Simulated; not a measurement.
# I4Nb2, LDA: a self-consistent calculation at fixed positions

Program: an electronic-structure code (development build), plane waves with its own PAW datasets. The cell is a known structure type with other elements put in, then strained and with its atoms displaced. It was generated, and needn't be a real material.

## Input

Lengths are in Å, energies in eV and positions fractional. Keys for the starting density, mixing and convergence are left out.

```yaml
crystal:
  lattice:
    - [-0.009759, 4.750997, 4.739651]
    - [4.728879, -0.00958, 4.739471]
    - [4.725284, 4.747223, -0.005985]
  atoms:
    - { symbol: I, position: [0.643416, 0.636313, 0.633507] }
    - { symbol: I, position: [0.135521, 0.613462, 0.617969] }
    - { symbol: I, position: [0.625597, 0.636986, 0.10768] }
    - { symbol: I, position: [0.644035, 0.115193, 0.614687] }
    - { symbol: Nb, position: [0.995492, 0.994972, 0.988759] }
    - { symbol: Nb, position: [0.247068, 0.253302, 0.266938] }
kpoints:
  mp_grid: { grid: [4, 4, 4], shift: [0.5, 0.0, 0.0] }
magnetization:
  spin_polarized: false
scf:
  occupations: { method: fermi_dirac }
  lower_state_search: "off"
hamiltonian:
  pseudopotentials: { kind: paw }
  xc: lda
basis:
  ecutwfc: 420
```

## Result

- Free energy: -38295.9778 eV per cell, -6382.6630 eV per atom (its zero depends on the PAW datasets)
- Energy extrapolated to zero smearing: -38295.7054 eV per cell
- Valence electrons: 94
- k-points at the start of the run: 32
- Spin: not polarised

Electrons near each atom are the smooth valence density's integral over a sphere (radii in Å: I 1.40, Nb 1.40). The spheres may overlap, only waves up to 11 Å⁻¹ are summed, and the values aren't ionic charges.

| Atom | Electrons |
|---|---|
| I 1 | 14.99 |
| I 2 | 15.00 |
| I 3 | 14.99 |
| I 4 | 14.99 |
| Nb 5 | 10.75 |
| Nb 6 | 10.75 |

Long-wave Fourier components of the smooth valence density, as its integral over the cell times exp(-iG·r), in electrons:

| h k l | d, Å | Re | Im |
|---|---|---|---|
| 1 0 0 | 5.482 | -7.83 | 11.8 |
| 0 1 0 | 5.481 | -8.68 | 11.5 |
| 0 0 1 | 5.476 | -10.5 | 11.2 |
| 1 1 1 | 5.467 | -5.84 | -12.1 |
| 1 0 1 | 4.754 | -4.11 | 1.97 |
| 1 1 0 | 4.742 | -2.86 | 0.88 |
| 0 1 1 | 4.732 | -2.20 | 2.31 |
| 0 1 -1 | 3.360 | 14.9 | 2.54 |
| 1 -1 0 | 3.358 | 15.1 | 4.10 |
| 2 1 1 | 3.355 | 15.4 | 3.54 |
| 1 0 -1 | 3.352 | 14.6 | 0.36 |
| 1 1 2 | 3.349 | 15.0 | 3.38 |
| 1 2 1 | 3.348 | 15.1 | 3.70 |
| 1 -1 1 | 2.868 | 19.8 | -18.9 |

This state isn't known to be the ground state.
